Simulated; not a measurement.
# Mn2Br6Rb2, PBE: a self-consistent calculation at fixed positions

Program: an electronic-structure code (development build), plane waves with its own PAW datasets. The cell matches entry 2106323 of the Crystallography Open Database, at 1.010 times its volume per atom.

## Input

Lengths are in Å, energies in eV and positions fractional. Keys for the starting density, mixing and convergence are left out.

```yaml
crystal:
  lattice:
    - [3.792773, 6.569274, 0.0]
    - [-3.792773, 6.569274, 0.0]
    - [0.0, 0.0, 6.371458]
  atoms:
    - { symbol: Mn, position: [0.0, 0.0, 0.0] }
    - { symbol: Mn, position: [0.0, 0.0, 0.5] }
    - { symbol: Br, position: [0.165, 0.165, 0.25] }
    - { symbol: Br, position: [0.835, 0.33, 0.75] }
    - { symbol: Br, position: [0.67, 0.165, 0.25] }
    - { symbol: Br, position: [0.835, 0.835, 0.75] }
    - { symbol: Br, position: [0.165, 0.67, 0.25] }
    - { symbol: Br, position: [0.33, 0.835, 0.75] }
    - { symbol: Rb, position: [0.3333, 0.3334, 0.75] }
    - { symbol: Rb, position: [0.6666, 0.6667, 0.25] }
kpoints:
  mp_grid: { grid: [3, 3, 3], shift: [0.0, 0.0, 0.0] }
magnetization:
  spin_polarized: false
scf:
  occupations: { method: fermi_dirac }
  lower_state_search: "off"
hamiltonian:
  pseudopotentials: { kind: paw }
  xc: pbe
basis:
  ecutwfc: 420
```

## Result

- Free energy: -31038.5642 eV per cell, -3103.8564 eV per atom (its zero depends on the PAW datasets)
- Energy extrapolated to zero smearing: -31038.3618 eV per cell
- Valence electrons: 90
- k-points at the start of the run: 8
- Spin: not polarised

Electrons near each atom are the smooth valence density's integral over a sphere (radii in Å: Mn 1.40, Br 1.40, Rb 1.40). The spheres may overlap, only waves up to 11 Å⁻¹ are summed, and the values aren't ionic charges.

| Atom | Electrons |
|---|---|
| Mn 1 | 14.02 |
| Mn 2 | 14.02 |
| Br 3 | 6.05 |
| Br 4 | 6.05 |
| Br 5 | 6.05 |
| Br 6 | 6.05 |
| Br 7 | 6.05 |
| Br 8 | 6.05 |
| Rb 9 | 7.42 |
| Rb 10 | 7.42 |

Long-wave Fourier components of the smooth valence density, as its integral over the cell times exp(-iG·r), in electrons:

| h k l | d, Å | Re | Im |
|---|---|---|---|
| 0 1 0 | 6.569 | 26.3 | 0.00 |
| 1 0 0 | 6.569 | 26.3 | 0.00 |
| 1 1 0 | 6.569 | 26.3 | 0.00 |
| 0 1 1 | 4.574 | 2.44 | 0.00 |
| 0 1 -1 | 4.574 | -2.44 | 0.00 |
| 1 0 1 | 4.574 | 2.44 | 0.00 |
| 1 0 -1 | 4.574 | -2.44 | 0.00 |
| 1 1 1 | 4.574 | -2.44 | 0.00 |
| 1 1 -1 | 4.574 | 2.44 | 0.00 |
| 1 -1 0 | 3.793 | 25.7 | 0.01 |
| 1 2 0 | 3.793 | 25.7 | 0.00 |
| 2 1 0 | 3.793 | 25.7 | 0.00 |
| 0 2 0 | 3.285 | 7.19 | 0.00 |
| 2 0 0 | 3.285 | 7.19 | 0.00 |

This state isn't known to be the ground state.
